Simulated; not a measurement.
# Sn12Pd4, LDA: a self-consistent calculation at fixed positions

Program: an electronic-structure code (development build), plane waves with its own PAW datasets. The cell matches entry 1536193 of the Crystallography Open Database, at 0.963 times its volume per atom.

## Input

Lengths are in Å, energies in eV and positions fractional. Keys for the starting density, mixing and convergence are left out.

```yaml
crystal:
  lattice:
    - [8.46638363, 3.18865723, 0.0]
    - [8.46638363, -3.18865723, 0.0]
    - [0.0, 0.0, -6.40693964]
  atoms:
    - { symbol: Sn, position: [0.49812, 0.83902, 0.8307] }
    - { symbol: Sn, position: [0.00188, 0.66098, 0.3307] }
    - { symbol: Sn, position: [0.83902, 0.49812, 0.1693] }
    - { symbol: Sn, position: [0.66098, 0.00188, 0.6693] }
    - { symbol: Sn, position: [0.50188, 0.16098, 0.1693] }
    - { symbol: Sn, position: [0.99812, 0.33902, 0.6693] }
    - { symbol: Sn, position: [0.16098, 0.50188, 0.8307] }
    - { symbol: Sn, position: [0.33902, 0.99812, 0.3307] }
    - { symbol: Pd, position: [0.08536, 0.08536, 0.0] }
    - { symbol: Pd, position: [0.41464, 0.41464, 0.5] }
    - { symbol: Pd, position: [0.91464, 0.91464, 0.0] }
    - { symbol: Pd, position: [0.58536, 0.58536, 0.5] }
    - { symbol: Sn, position: [0.16013, 0.83987, 0.6609] }
    - { symbol: Sn, position: [0.33987, 0.66013, 0.1609] }
    - { symbol: Sn, position: [0.83987, 0.16013, 0.3391] }
    - { symbol: Sn, position: [0.66013, 0.33987, 0.8391] }
kpoints:
  mp_grid: { grid: [3, 3, 3], shift: [0.5, 0.5, 0.0] }
magnetization:
  spin_polarized: false
scf:
  occupations: { method: methfessel_paxton, width: 0.0169 }
  lower_state_search: "off"
hamiltonian:
  pseudopotentials: { kind: paw }
  xc: lda
basis:
  ecutwfc: 420
```

## Result

- Free energy: -97937.9512 eV per cell, -6121.1220 eV per atom (its zero depends on the PAW datasets)
- Energy extrapolated to zero smearing: -97937.9509 eV per cell
- Valence electrons: 240
- k-points at the start of the run: 8
- Spin: not polarised

Electrons near each atom are the smooth valence density's integral over a sphere (radii in Å: Sn 1.40, Pd 1.40). The spheres may overlap, only waves up to 11 Å⁻¹ are summed, and the values aren't ionic charges.

| Atom | Electrons |
|---|---|
| Sn 1 | 12.28 |
| Sn 2 | 12.28 |
| Sn 3 | 12.28 |
| Sn 4 | 12.28 |
| Sn 5 | 12.28 |
| Sn 6 | 12.28 |
| Sn 7 | 12.28 |
| Sn 8 | 12.28 |
| Pd 9 | 17.49 |
| Pd 10 | 17.49 |
| Pd 11 | 17.49 |
| Pd 12 | 17.49 |
| Sn 13 | 12.33 |
| Sn 14 | 12.33 |
| Sn 15 | 12.33 |
| Sn 16 | 12.33 |

Long-wave Fourier components of the smooth valence density, as its integral over the cell times exp(-iG·r), in electrons:

| h k l | d, Å | Re | Im |
|---|---|---|---|
| 1 1 0 | 8.466 | 30.2 | 0.00 |
| 0 1 1 | 4.367 | 28.4 | 0.00 |
| 0 1 -1 | 4.367 | 28.4 | 0.00 |
| 1 0 1 | 4.367 | 28.4 | 0.00 |
| 1 0 -1 | 4.367 | 28.4 | 0.00 |
| 2 2 0 | 4.233 | -27.7 | 0.00 |
| 1 2 1 | 3.528 | 4.63 | 0.00 |
| 1 2 -1 | 3.528 | 4.63 | 0.00 |
| 2 1 1 | 3.528 | 4.63 | 0.00 |
| 2 1 -1 | 3.528 | 4.63 | 0.00 |
| 0 0 2 | 3.204 | -2.30 | 0.00 |
| 1 -1 0 | 3.189 | -2.76 | 0.00 |
| 1 1 2 | 2.996 | 25.9 | 0.00 |
| 1 1 -2 | 2.996 | 25.9 | 0.00 |

This state isn't known to be the ground state.
